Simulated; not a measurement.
# AgCd2Au, LDA with spin-orbit coupling: a self-consistent calculation at fixed positions

Program: an electronic-structure code (development build), plane waves with its own PAW datasets. The cell is strained, with displaced atoms. It was generated, and needn't be a real material.

## Input

Lengths are in Å, energies in eV and positions fractional. Keys for the starting density, mixing and convergence are left out.

```yaml
crystal:
  lattice:
    - [0.007446, 3.275326, 3.272252]
    - [3.266924, 0.02115, 3.258548]
    - [3.27924, 3.273938, 0.008834]
  atoms:
    - { symbol: Ag, position: [0.975495, 0.970172, 0.031671] }
    - { symbol: Cd, position: [0.226463, 0.257601, 0.244722] }
    - { symbol: Cd, position: [0.740832, 0.757011, 0.743396] }
    - { symbol: Au, position: [0.506766, 0.514544, 0.476931] }
kpoints:
  mp_grid: { grid: [5, 5, 5], shift: [0.5, 0.0, 0.5] }
magnetization:
  noncollinear: true
  spin_orbit: true
scf:
  occupations: { method: cold, width: 0.0743 }
hamiltonian:
  pseudopotentials: { kind: paw_fr }
  xc: lda
basis:
  ecutwfc: 420
```

## Result

- Free energy: -36602.8768 eV per cell, -9150.7192 eV per atom (its zero depends on the PAW datasets)
- Energy extrapolated to zero smearing: -36602.8766 eV per cell
- Valence electrons: 78
- k-points at the start of the run: 63
- Spin: spinor wavefunctions, with every site's spin moment under 0.01 μB

Electrons near each atom are the smooth valence density's integral over a sphere (radii in Å: Ag 1.40, Cd 1.40, Au 1.40). The spheres may overlap, only waves up to 11 Å⁻¹ are summed, and the values aren't ionic charges.

| Atom | Electrons |
|---|---|
| Ag 1 | 18.18 |
| Cd 2 | 18.92 |
| Cd 3 | 18.91 |
| Au 4 | 17.92 |

Long-wave Fourier components of the smooth valence density, as its integral over the cell times exp(-iG·r), in electrons:

| h k l | d, Å | Re | Im |
|---|---|---|---|
| 1 1 1 | 3.784 | -0.70 | 1.80 |
| 1 0 0 | 3.773 | 1.87 | 2.96 |
| 0 0 1 | 3.771 | 0.38 | -4.88 |
| 0 1 0 | 3.752 | 0.40 | 3.96 |
| 0 1 1 | 3.269 | -2.48 | 0.77 |
| 1 0 1 | 3.264 | -2.25 | -3.29 |
| 1 1 0 | 3.261 | -3.28 | 1.20 |
| 1 1 2 | 2.317 | 40.1 | 3.63 |
| 2 1 1 | 2.315 | 39.4 | 6.85 |
| 1 0 -1 | 2.311 | 39.4 | 3.22 |
| 1 2 1 | 2.307 | 39.6 | 3.56 |
| 1 -1 0 | 2.303 | 39.8 | 3.28 |
| 0 1 -1 | 2.299 | 39.0 | -0.09 |
| 2 1 2 | 1.975 | 2.76 | 0.34 |

This state isn't known to be the ground state.
